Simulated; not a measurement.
# Sb4Y4, PBE: a self-consistent calculation at fixed positions

Program: an electronic-structure code (development build), plane waves with its own PAW datasets. The cell is strained, with displaced atoms. It was generated, and needn't be a real material.

## Input

Lengths are in Å, energies in eV and positions fractional. Keys for the starting density, mixing and convergence are left out.

```yaml
crystal:
  lattice:
    - [-3.024022, 3.07477, 6.152816]
    - [3.071423, -3.051609, 6.164936]
    - [3.01439, 3.029857, 0.01764]
  atoms:
    - { symbol: Sb, position: [0.975292, 0.03338, 0.988027] }
    - { symbol: Sb, position: [0.01809, 0.536849, 0.52873] }
    - { symbol: Sb, position: [0.544715, 0.95854, 0.492289] }
    - { symbol: Sb, position: [0.512025, 0.564287, 0.965948] }
    - { symbol: "Y", position: [0.248117, 0.216638, 0.003151] }
    - { symbol: "Y", position: [0.261873, 0.760852, 0.473568] }
    - { symbol: "Y", position: [0.800925, 0.259696, 0.475321] }
    - { symbol: "Y", position: [0.773369, 0.736104, 0.0186] }
kpoints:
  mp_grid: { grid: [3, 3, 4], shift: [0.0, 0.5, 0.0] }
magnetization:
  spin_polarized: false
scf:
  occupations: { method: fermi_dirac }
  lower_state_search: "off"
hamiltonian:
  pseudopotentials: { kind: paw }
  xc: pbe
basis:
  ecutwfc: 420
```

## Result

- Free energy: -41339.2899 eV per cell, -5167.4112 eV per atom (its zero depends on the PAW datasets)
- Energy extrapolated to zero smearing: -41339.2644 eV per cell
- Valence electrons: 104
- k-points at the start of the run: 19
- Spin: not polarised

Electrons near each atom are the smooth valence density's integral over a sphere (radii in Å: Sb 1.40, Y 1.40). The spheres may overlap, only waves up to 11 Å⁻¹ are summed, and the values aren't ionic charges.

| Atom | Electrons |
|---|---|
| Sb 1 | 13.46 |
| Sb 2 | 13.39 |
| Sb 3 | 13.32 |
| Sb 4 | 13.36 |
| Y 5 | 8.79 |
| Y 6 | 8.94 |
| Y 7 | 8.92 |
| Y 8 | 9.10 |

Long-wave Fourier components of the smooth valence density, as its integral over the cell times exp(-iG·r), in electrons:

| h k l | d, Å | Re | Im |
|---|---|---|---|
| 0 1 0 | 7.084 | 1.86 | 9.29 |
| 1 0 0 | 7.065 | 3.98 | 4.81 |
| 1 1 0 | 6.159 | -1.23 | -8.05 |
| 1 -1 0 | 4.321 | 0.26 | 11.1 |
| 0 0 1 | 4.274 | 0.02 | 1.43 |
| 1 2 0 | 3.713 | -1.87 | -3.06 |
| 2 1 0 | 3.704 | 2.10 | 6.50 |
| 1 0 1 | 3.671 | 0.00 | 1.55 |
| 0 1 1 | 3.660 | 1.18 | -6.59 |
| 0 1 -1 | 3.659 | 1.75 | 0.52 |
| 1 0 -1 | 3.643 | -1.13 | 0.39 |
| 0 2 0 | 3.542 | 10.1 | -13.1 |
| 2 0 0 | 3.533 | 15.0 | 0.18 |
| 1 1 1 | 3.525 | 14.4 | -6.18 |

This state isn't known to be the ground state.
